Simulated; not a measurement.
# Bi4Pt6S4, PBE: a self-consistent calculation at fixed positions

Program: an electronic-structure code (development build), plane waves with its own PAW datasets. The cell matches entry 7128637 of the Crystallography Open Database, at 1.001 times its volume per atom.

## Input

Lengths are in Å, energies in eV and positions fractional. Keys for the starting density, mixing and convergence are left out.

```yaml
crystal:
  lattice:
    - [-4.206388, 4.206388, 4.206388]
    - [4.206388, -4.206388, 4.206388]
    - [4.206388, 4.206388, -4.206388]
  atoms:
    - { symbol: Bi, position: [0.5, 0.0, 0.4864] }
    - { symbol: Bi, position: [0.0136, 0.0136, 0.0136] }
    - { symbol: Bi, position: [0.0, 0.4864, 0.5] }
    - { symbol: Bi, position: [0.4864, 0.5, 0.0] }
    - { symbol: Pt, position: [0.25, 0.5367, 0.2867] }
    - { symbol: Pt, position: [0.75, 0.9633, 0.2133] }
    - { symbol: Pt, position: [0.2867, 0.25, 0.5367] }
    - { symbol: Pt, position: [0.2133, 0.75, 0.9633] }
    - { symbol: Pt, position: [0.5367, 0.2867, 0.25] }
    - { symbol: Pt, position: [0.9633, 0.2133, 0.75] }
    - { symbol: S, position: [0.9484, 0.5, 0.0] }
    - { symbol: S, position: [0.0, 0.9484, 0.5] }
    - { symbol: S, position: [0.5516, 0.5516, 0.5516] }
    - { symbol: S, position: [0.5, 0.0, 0.9484] }
kpoints:
  mp_grid: { grid: [3, 3, 3], shift: [0.0, 0.0, 0.0] }
magnetization:
  spin_polarized: false
scf:
  occupations: { method: fermi_dirac }
  lower_state_search: "off"
hamiltonian:
  pseudopotentials: { kind: paw }
  xc: pbe
basis:
  ecutwfc: 420
```

## Result

- Free energy: -128337.1062 eV per cell, -9166.9362 eV per atom (its zero depends on the PAW datasets)
- Energy extrapolated to zero smearing: -128337.0491 eV per cell
- Valence electrons: 192
- k-points at the start of the run: 4
- Spin: not polarised

Electrons near each atom are the smooth valence density's integral over a sphere (radii in Å: Bi 1.40, Pt 1.40, S 1.32). The spheres may overlap, only waves up to 11 Å⁻¹ are summed, and the values aren't ionic charges.

| Atom | Electrons |
|---|---|
| Bi 1 | 12.78 |
| Bi 2 | 12.78 |
| Bi 3 | 12.78 |
| Bi 4 | 12.78 |
| Pt 5 | 17.14 |
| Pt 6 | 17.14 |
| Pt 7 | 17.14 |
| Pt 8 | 17.14 |
| Pt 9 | 17.14 |
| Pt 10 | 17.14 |
| S 11 | 5.55 |
| S 12 | 5.55 |
| S 13 | 5.55 |
| S 14 | 5.55 |

Long-wave Fourier components of the smooth valence density, as its integral over the cell times exp(-iG·r), in electrons:

| h k l | d, Å | Re | Im |
|---|---|---|---|
| 0 0 1 | 5.949 | 0.00 | -22.3 |
| 0 1 0 | 5.949 | 0.00 | -22.3 |
| 0 1 -1 | 5.949 | 0.00 | 22.3 |
| 1 0 0 | 5.949 | 0.00 | -22.3 |
| 1 0 -1 | 5.949 | 0.00 | -22.3 |
| 1 -1 0 | 5.949 | 0.00 | 22.3 |
| 1 1 -1 | 4.206 | 2.17 | 0.00 |
| 1 -1 1 | 4.206 | 2.17 | 0.00 |
| 1 -1 -1 | 4.206 | 2.17 | 0.00 |
| 0 1 1 | 3.434 | 10.1 | 25.8 |
| 0 1 -2 | 3.434 | 10.1 | 25.8 |
| 0 2 -1 | 3.434 | -10.1 | 25.8 |
| 1 0 1 | 3.434 | 10.1 | 25.8 |
| 1 0 -2 | 3.434 | -10.1 | -25.8 |

This state isn't known to be the ground state.
